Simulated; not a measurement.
# La2Ru4, a composed functional: a self-consistent calculation at fixed positions

Program: an electronic-structure code (development build), plane waves with its own PAW datasets. The cell is a known structure type with other elements put in, then strained and with its atoms displaced. It was generated, and needn't be a real material.

## Input

Lengths are in Å, energies in eV and positions fractional. Keys for the starting density, mixing and convergence are left out.

```yaml
crystal:
  lattice:
    - [0.051004, 3.996315, 3.836283]
    - [3.88763, 0.023088, 3.864199]
    - [3.856425, 3.993026, 0.054293]
  atoms:
    - { symbol: La, position: [0.00903, 0.988479, 0.991774] }
    - { symbol: La, position: [0.241698, 0.243705, 0.272602] }
    - { symbol: Ru, position: [0.639509, 0.64092, 0.593688] }
    - { symbol: Ru, position: [0.126575, 0.662551, 0.637969] }
    - { symbol: Ru, position: [0.607243, 0.613427, 0.143446] }
    - { symbol: Ru, position: [0.604973, 0.137834, 0.62464] }
kpoints:
  mp_grid: { grid: [3, 2, 3], shift: [0, 0, 0] }
magnetization:
  spin_polarized: false
scf:
  occupations: { method: fermi_dirac }
hamiltonian:
  pseudopotentials: { kind: paw }
  xc: { preset: r2scan0, exx: 0.374 }
basis:
  ecutwfc: 500
```

## Result

The hybrid ran on the mesh above. Its free energy and density were then corrected to a 4×4×4 mesh, by adding the change that an r2SCAN run showed between the two meshes.

- Free energy: -36081.8196 eV per cell, -6013.6366 eV per atom (its zero depends on the PAW datasets)
- Valence electrons: 86
- k-points at the start of the run: 10
- Spin: not polarised

Electrons near each atom are the smooth valence density's integral over a sphere (radii in Å: La 1.40, Ru 1.40). The spheres may overlap, only waves up to 11 Å⁻¹ are summed, and the values aren't ionic charges.

| Atom | Electrons |
|---|---|
| La 1 | 8.28 |
| La 2 | 8.28 |
| Ru 3 | 15.20 |
| Ru 4 | 15.23 |
| Ru 5 | 15.18 |
| Ru 6 | 15.17 |

Long-wave Fourier components of the smooth valence density, as its integral over the cell times exp(-iG·r), in electrons:

| h k l | d, Å | Re | Im |
|---|---|---|---|
| 1 1 1 | 4.533 | -12.3 | -8.38 |
| 0 1 0 | 4.498 | -9.08 | 13.1 |
| 1 0 0 | 4.452 | -12.1 | 9.29 |
| 0 0 1 | 4.447 | -14.1 | 9.43 |
| 1 0 1 | 3.983 | 3.96 | 0.61 |
| 0 1 1 | 3.846 | -1.14 | 1.85 |
| 1 1 0 | 3.822 | 2.26 | -0.37 |
| 1 1 2 | 2.773 | 5.99 | -4.70 |
| 2 1 1 | 2.767 | 6.83 | 6.93 |
| 1 -1 0 | 2.760 | 6.94 | -3.82 |
| 0 1 -1 | 2.749 | 6.15 | -4.24 |
| 1 2 1 | 2.741 | 5.06 | -1.93 |
| 1 0 -1 | 2.683 | 5.93 | -3.72 |
| 2 1 2 | 2.397 | 10.2 | -14.7 |

This state isn't known to be the ground state.
